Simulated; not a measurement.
# Ge2NdNi2, a composed functional: a self-consistent calculation at fixed positions

Program: an electronic-structure code (development build), plane waves with its own PAW datasets. The cell is a known structure type with other elements put in, at an estimated volume. It was generated, and needn't be a real material.

## Input

Lengths are in Å, energies in eV and positions fractional. Keys for the starting density, mixing and convergence are left out.

```yaml
crystal:
  lattice:
    - [0.0, 4.10629316, 0.0]
    - [4.10629316, 0.0, 0.0]
    - [2.05314708, 2.05314708, -4.71046095]
  atoms:
    - { symbol: Ge, position: [0.38, 0.38, 0.24] }
    - { symbol: Ge, position: [0.62, 0.62, 0.76] }
    - { symbol: Nd, position: [0.0, 0.0, 0.0] }
    - { symbol: Ni, position: [0.75, 0.25, 0.5] }
    - { symbol: Ni, position: [0.25, 0.75, 0.5] }
kpoints:
  mp_grid: { grid: [5, 5, 4], shift: [0.0, 0.0, 0.0] }
magnetization:
  spin_polarized: false
scf:
  occupations: { method: gaussian, width: 0.0212 }
  lower_state_search: "off"
hamiltonian:
  pseudopotentials: { kind: paw }
  xc:
    exchange: { pbe: { weight: 1.0, kappa: 0.53, mu: 0.1257 } }
    correlation: { pbe: { weight: 1.0, beta: 0.065 } }
basis:
  ecutwfc: 420
```

## Result

- Free energy: -27319.1175 eV per cell, -5463.8235 eV per atom (its zero depends on the PAW datasets)
- Energy extrapolated to zero smearing: -27319.1123 eV per cell
- Valence electrons: 78
- k-points at the start of the run: 33
- Spin: not polarised

Electrons near each atom are the smooth valence density's integral over a sphere (radii in Å: Ge 1.40, Nd 1.40, Ni 1.38). The spheres may overlap, only waves up to 11 Å⁻¹ are summed, and the values aren't ionic charges.

| Atom | Electrons |
|---|---|
| Ge 1 | 13.32 |
| Ge 2 | 13.32 |
| Nd 3 | 11.65 |
| Ni 4 | 17.72 |
| Ni 5 | 17.72 |

Long-wave Fourier components of the smooth valence density, as its integral over the cell times exp(-iG·r), in electrons:

| h k l | d, Å | Re | Im |
|---|---|---|---|
| 0 0 1 | 4.710 | -20.4 | 0.00 |
| 1 0 1 | 3.764 | -7.48 | 0.00 |
| 0 1 0 | 3.764 | -7.48 | 0.00 |
| 0 1 1 | 3.764 | -7.48 | 0.00 |
| 1 0 0 | 3.764 | -7.48 | 0.00 |
| 1 1 1 | 2.904 | -1.66 | 0.00 |
| 1 -1 0 | 2.904 | -1.66 | 0.00 |
| 0 1 -1 | 2.494 | 15.9 | 0.00 |
| 0 1 2 | 2.494 | 15.9 | 0.00 |
| 1 0 2 | 2.494 | 15.9 | 0.00 |
| 1 0 -1 | 2.494 | 15.9 | 0.00 |
| 1 1 0 | 2.472 | 30.3 | 0.00 |
| 1 1 2 | 2.472 | 30.3 | 0.00 |
| 1 -1 1 | 2.472 | 30.3 | 0.00 |

This state isn't known to be the ground state.
